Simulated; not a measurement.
# Cs2NaVO6, PBE +U: a self-consistent calculation at fixed positions

Program: an electronic-structure code (development build), plane waves with its own PAW datasets. The cell is a slab in vacuum. It was generated, and needn't be a real material.

## Input

Lengths are in Å, energies in eV and positions fractional. Keys for the starting density, mixing and convergence are left out.

```yaml
crystal:
  lattice:
    - [6.390762, 0.0, 0.0]
    - [3.096639, -5.500675, 0.0]
    - [0.0, 0.0, 15.837333]
  atoms:
    - { symbol: Cs, position: [0.254953, 0.24258, 0.042059] }
    - { symbol: Cs, position: [0.532323, 0.558976, 0.199599] }
    - { symbol: Na, position: [0.173558, 0.251879, 0.293254] }
    - { symbol: V, position: [0.884799, 0.883388, 0.132348], spin: 2.0 }
    - { symbol: O, position: [0.002138, 0.551886, 0.195403] }
    - { symbol: O, position: [0.542372, 0.06007, 0.187133] }
    - { symbol: O, position: [0.713009, 0.184016, 0.055667] }
    - { symbol: O, position: [0.174545, 0.759547, 0.019274] }
    - { symbol: O, position: [0.68973, 0.72248, 0.054256] }
    - { symbol: O, position: [0.999136, 0.049726, 0.210071] }
kpoints:
  mp_grid: { grid: [3, 3, 1], shift: [0.0, 0.0, 0.0] }
magnetization:
  spin_polarized: true
scf:
  occupations: { method: gaussian, width: 0.0504 }
hamiltonian:
  pseudopotentials: { kind: paw }
  xc: pbe
  hubbard:
    projectors: all-electron-ortho-atomic
    sites: [{ species: V, l: d, u_eff: 3.98 }]
basis:
  ecutwfc: 420
```

## Result

- Free energy: -19133.3739 eV per cell, -1913.3374 eV per atom (its zero depends on the PAW datasets)
- Energy extrapolated to zero smearing: -19133.3728 eV per cell
- Valence electrons: 76
- k-points at the start of the run: 5
- Spin: collinear
- Total spin moment of the cell: about -4.0 μB

Electrons near each atom are the smooth valence density's integral over a sphere (radii in Å: Cs 1.40, Na 1.40, V 1.40, O 0.95). The spheres may overlap, only waves up to 11 Å⁻¹ are summed, and the values aren't ionic charges. The spin moments are the program's own, from other spheres that don't overlap.

| Atom | Electrons | Spin moment, μB |
|---|---|---|
| Cs 1 | 6.71 | -0.03 |
| Cs 2 | 6.70 | -0.02 |
| Na 3 | 8.21 | 0.00 |
| V 4 | 12.03 | 1.10 |
| O 5 | 5.45 | -0.52 |
| O 6 | 5.40 | -0.71 |
| O 7 | 5.34 | -0.89 |
| O 8 | 5.23 | -1.17 |
| O 9 | 5.25 | -1.15 |
| O 10 | 5.45 | -0.50 |

Eigenvalues of the Hubbard occupation matrices (spin up; spin down):

- V 4 3d: 0.41 0.44 0.45 0.51 0.54; 0.09 0.09 0.12 0.22 0.27

Long-wave Fourier components of the smooth valence density, as its integral over the cell times exp(-iG·r), in electrons:

| h k l | d, Å | Re | Im |
|---|---|---|---|
| 0 0 1 | 15.837 | 40.4 | -49.9 |
| 0 0 2 | 7.919 | -7.16 | -35.3 |
| 1 0 0 | 5.569 | 10.6 | 2.40 |
| 0 1 0 | 5.501 | 9.32 | -0.59 |
| 1 1 0 | 5.483 | -6.30 | 9.99 |
| 0 0 3 | 5.279 | -6.62 | -3.81 |
| 1 0 1 | 5.254 | 5.41 | -2.04 |
| 1 0 -1 | 5.254 | 0.51 | 15.4 |
| 0 1 1 | 5.196 | 4.02 | 0.92 |
| 0 1 -1 | 5.196 | 9.74 | 12.8 |
| 1 1 1 | 5.181 | 5.99 | 16.9 |
| 1 1 -1 | 5.181 | -3.98 | 5.00 |
| 1 0 2 | 4.555 | 9.14 | -1.58 |
| 1 0 -2 | 4.555 | -19.3 | 5.32 |

This state isn't known to be the ground state.
